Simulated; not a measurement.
# Cu2Cr2S4, r2SCAN: a self-consistent calculation at fixed positions

Program: an electronic-structure code (development build), plane waves with its own PAW datasets. The cell matches entry 9012113 of the Crystallography Open Database, at 0.973 times its volume per atom.

## Input

Lengths are in Å, energies in eV and positions fractional. Keys for the starting density, mixing and convergence are left out.

```yaml
crystal:
  lattice:
    - [1.72484332, 0.99584284, 6.1759122]
    - [-3.44968664, 1.99168568, 12.3518244]
    - [0.0, -1.99167577, 6.1759122]
  atoms:
    - { symbol: Cu, position: [0.1481, 0.07405, 0.1481] }
    - { symbol: Cu, position: [0.1481, 0.57405, 0.1481] }
    - { symbol: Cr, position: [0.0, 0.0, 0.0] }
    - { symbol: Cr, position: [0.0, 0.5, 0.0] }
    - { symbol: S, position: [0.2657, 0.13285, 0.2657] }
    - { symbol: S, position: [0.2657, 0.63285, 0.2657] }
    - { symbol: S, position: [0.7425, 0.37125, 0.7425] }
    - { symbol: S, position: [0.7425, 0.87125, 0.7425] }
kpoints:
  mp_grid: { grid: [6, 3, 6], shift: [0.0, 0.0, 0.0] }
magnetization:
  spin_polarized: true
scf:
  occupations: { method: fermi_dirac }
hamiltonian:
  pseudopotentials: { kind: paw }
  xc: r2scan
basis:
  ecutwfc: 500
```

## Result

- Free energy: -23657.2237 eV per cell, -2957.1530 eV per atom (its zero depends on the PAW datasets)
- Energy extrapolated to zero smearing: -23657.2217 eV per cell
- Valence electrons: 90
- k-points at the start of the run: 34
- Spin: collinear
- Total spin moment of the cell: about 6.0 μB

Electrons near each atom are the smooth valence density's integral over a sphere (radii in Å: Cu 1.40, Cr 1.40, S 1.32). The spheres may overlap, only waves up to 11 Å⁻¹ are summed, and the values aren't ionic charges. The spin moments are the program's own, from other spheres that don't overlap.

| Atom | Electrons | Spin moment, μB |
|---|---|---|
| Cu 1 | 18.68 | 0.01 |
| Cu 2 | 18.68 | 0.01 |
| Cr 3 | 13.48 | 2.70 |
| Cr 4 | 13.48 | 2.70 |
| S 5 | 5.60 | -0.06 |
| S 6 | 5.60 | -0.06 |
| S 7 | 5.61 | -0.01 |
| S 8 | 5.61 | -0.01 |

Long-wave Fourier components of the smooth valence density, as its integral over the cell times exp(-iG·r), in electrons:

| h k l | d, Å | Re | Im |
|---|---|---|---|
| 1 2 1 | 6.176 | -3.97 | -12.4 |
| 2 4 2 | 3.088 | 31.7 | 20.6 |
| 0 0 1 | 2.949 | 35.0 | -23.2 |
| 1 0 0 | 2.949 | 35.0 | -23.2 |
| 0 2 0 | 2.949 | 35.0 | -23.2 |
| 1 2 0 | 2.843 | 0.42 | -26.8 |
| 0 2 1 | 2.843 | 0.42 | -26.8 |
| 1 0 1 | 2.843 | 0.42 | -26.8 |
| 1 2 2 | 2.511 | 1.01 | 13.9 |
| 2 2 1 | 2.511 | 1.01 | 13.9 |
| 1 4 1 | 2.511 | 1.01 | 13.9 |
| 2 4 1 | 2.326 | 11.7 | 25.7 |
| 1 4 2 | 2.326 | 11.7 | 25.7 |
| 2 2 2 | 2.326 | 11.7 | 25.7 |

This state isn't known to be the ground state.
